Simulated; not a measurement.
# BLa2N2Ni2, PBE with spin-orbit coupling: a self-consistent calculation at fixed positions

Program: an electronic-structure code (development build), plane waves with its own PAW datasets. The cell is a crystal's, with a point defect. It was generated, and needn't be a real material.

## Input

Lengths are in Å, energies in eV and positions fractional. Keys for the starting density, mixing and convergence are left out.

```yaml
crystal:
  lattice:
    - [3.811338, -0.01123, -0.042805]
    - [-0.01123, 3.69047, -0.02665]
    - [-0.087675, -0.054585, 7.615071]
  atoms:
    - { symbol: B, position: [0.24202, 0.263464, 0.523391] }
    - { symbol: La, position: [0.288665, 0.268299, 0.136729] }
    - { symbol: La, position: [0.753674, 0.808001, 0.812735] }
    - { symbol: "N", position: [0.781969, 0.678984, 0.141189] }
    - { symbol: "N", position: [0.192393, 0.233524, 0.824479] }
    - { symbol: Ni, position: [0.774454, 0.25481, 0.499205], spin: 2, spin_axis: [-0.01151, -0.00717, 0.99991] }
    - { symbol: Ni, position: [0.193904, 0.758778, 0.491318], spin: 2, spin_axis: [-0.01151, -0.00717, 0.99991] }
kpoints:
  mp_grid: { grid: [5, 5, 3], shift: [0.0, 0.5, 0.0] }
magnetization:
  noncollinear: true
  spin_orbit: true
scf:
  occupations: { method: fermi_dirac }
hamiltonian:
  pseudopotentials: { kind: paw_fr }
  xc: pbe
basis:
  ecutwfc: 420
```

## Result

- Free energy: -25116.7576 eV per cell, -3588.1082 eV per atom (its zero depends on the PAW datasets)
- Energy extrapolated to zero smearing: -25116.6882 eV per cell
- Valence electrons: 71
- k-points at the start of the run: 75
- Spin: spinor wavefunctions, with every site's spin moment under 0.01 μB

Electrons near each atom are the smooth valence density's integral over a sphere (radii in Å: B 1.15, La 1.40, N 1.02, Ni 1.38). The spheres may overlap, only waves up to 11 Å⁻¹ are summed, and the values aren't ionic charges.

| Atom | Electrons |
|---|---|
| B 1 | 3.38 |
| La 2 | 8.34 |
| La 3 | 8.38 |
| N 4 | 4.67 |
| N 5 | 4.74 |
| Ni 6 | 18.01 |
| Ni 7 | 18.06 |

Long-wave Fourier components of the smooth valence density, as its integral over the cell times exp(-iG·r), in electrons:

| h k l | d, Å | Re | Im |
|---|---|---|---|
| 0 0 1 | 7.613 | -22.2 | 1.44 |
| 1 0 0 | 3.811 | 8.63 | -0.72 |
| 0 0 2 | 3.807 | 23.6 | -1.07 |
| 0 1 0 | 3.690 | 0.20 | -2.46 |
| 1 0 -1 | 3.439 | -4.33 | -0.97 |
| 1 0 1 | 3.377 | -9.29 | 1.75 |
| 0 1 -1 | 3.340 | 0.04 | -2.92 |
| 0 1 1 | 3.302 | -1.57 | 4.18 |
| 1 0 -2 | 2.724 | 5.08 | -2.86 |
| 0 1 -2 | 2.669 | 1.14 | -4.45 |
| 1 0 2 | 2.663 | 6.59 | 0.46 |
| 1 -1 0 | 2.659 | -11.5 | -3.69 |
| 1 1 0 | 2.643 | 11.9 | 1.52 |
| 0 1 2 | 2.631 | -2.00 | 1.29 |

This state isn't known to be the ground state.
